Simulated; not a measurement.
# C2Ca2O6, PBE: a self-consistent calculation at fixed positions

Program: an electronic-structure code (development build), plane waves with its own PAW datasets. The cell is strained, with displaced atoms. It was generated, and needn't be a real material.

## Input

Lengths are in Å, energies in eV and positions fractional. Keys for the starting density, mixing and convergence are left out.

```yaml
crystal:
  lattice:
    - [4.695168, -0.046039, 0.149668]
    - [-2.387455, 4.304547, -0.188765]
    - [-2.191226, 1.301077, 5.252509]
  atoms:
    - { symbol: C, position: [0.248632, 0.726661, 0.77075] }
    - { symbol: C, position: [0.73729, 0.224943, 0.265095] }
    - { symbol: Ca, position: [0.018654, 0.000402, 0.02149] }
    - { symbol: Ca, position: [0.513899, 0.509637, 0.506013] }
    - { symbol: O, position: [0.504034, 0.744015, 0.735777] }
    - { symbol: O, position: [0.246162, 0.019208, 0.730312] }
    - { symbol: O, position: [0.001389, 0.481545, 0.756739] }
    - { symbol: O, position: [0.493555, 0.248591, 0.264134] }
    - { symbol: O, position: [0.736445, 0.013005, 0.236287] }
    - { symbol: O, position: [0.008595, 0.491805, 0.262697] }
kpoints:
  mp_grid: { grid: [5, 4, 4], shift: [0.0, 0.5, 0.0] }
magnetization:
  spin_polarized: false
scf:
  occupations: { method: fermi_dirac }
  lower_state_search: "off"
hamiltonian:
  pseudopotentials: { kind: paw }
  xc: pbe
basis:
  ecutwfc: 420
```

## Result

- Free energy: -7544.5880 eV per cell, -754.4588 eV per atom (its zero depends on the PAW datasets)
- Energy extrapolated to zero smearing: -7544.5880 eV per cell
- Valence electrons: 64
- k-points at the start of the run: 40
- Spin: not polarised

Electrons near each atom are the smooth valence density's integral over a sphere (radii in Å: C 1.06, Ca 1.40, O 0.95). The spheres may overlap, only waves up to 11 Å⁻¹ are summed, and the values aren't ionic charges.

| Atom | Electrons |
|---|---|
| C 1 | 6.24 |
| C 2 | 7.16 |
| Ca 3 | 8.74 |
| Ca 4 | 8.87 |
| O 5 | 6.10 |
| O 6 | 5.88 |
| O 7 | 6.14 |
| O 8 | 6.19 |
| O 9 | 6.34 |
| O 10 | 6.00 |

Long-wave Fourier components of the smooth valence density, as the integral over the cell of the density times exp(-iG·r), in electrons:

| h k l | d, Å | Re | Im |
|---|---|---|---|
| 0 0 1 | 5.351 | -1.40 | -0.79 |
| 0 1 0 | 4.188 | -0.15 | -1.57 |
| 1 0 0 | 3.984 | -0.53 | -0.68 |
| 1 -1 -1 | 3.932 | 0.26 | -0.70 |
| 1 -1 0 | 3.807 | -1.26 | 0.68 |
| 0 1 1 | 3.693 | -1.23 | -1.88 |
| 1 0 -1 | 3.597 | -0.31 | -0.37 |
| 0 1 -1 | 3.008 | 23.8 | 1.89 |
| 1 0 1 | 2.905 | 23.5 | -0.87 |
| 1 -1 -2 | 2.771 | 21.1 | 1.53 |
| 0 0 2 | 2.676 | -18.2 | -1.67 |
| 1 -1 1 | 2.643 | -0.52 | 1.40 |
| 0 1 2 | 2.504 | 1.26 | -1.74 |
| 1 0 -2 | 2.489 | 0.32 | -0.03 |

This state isn't known to be the ground state.
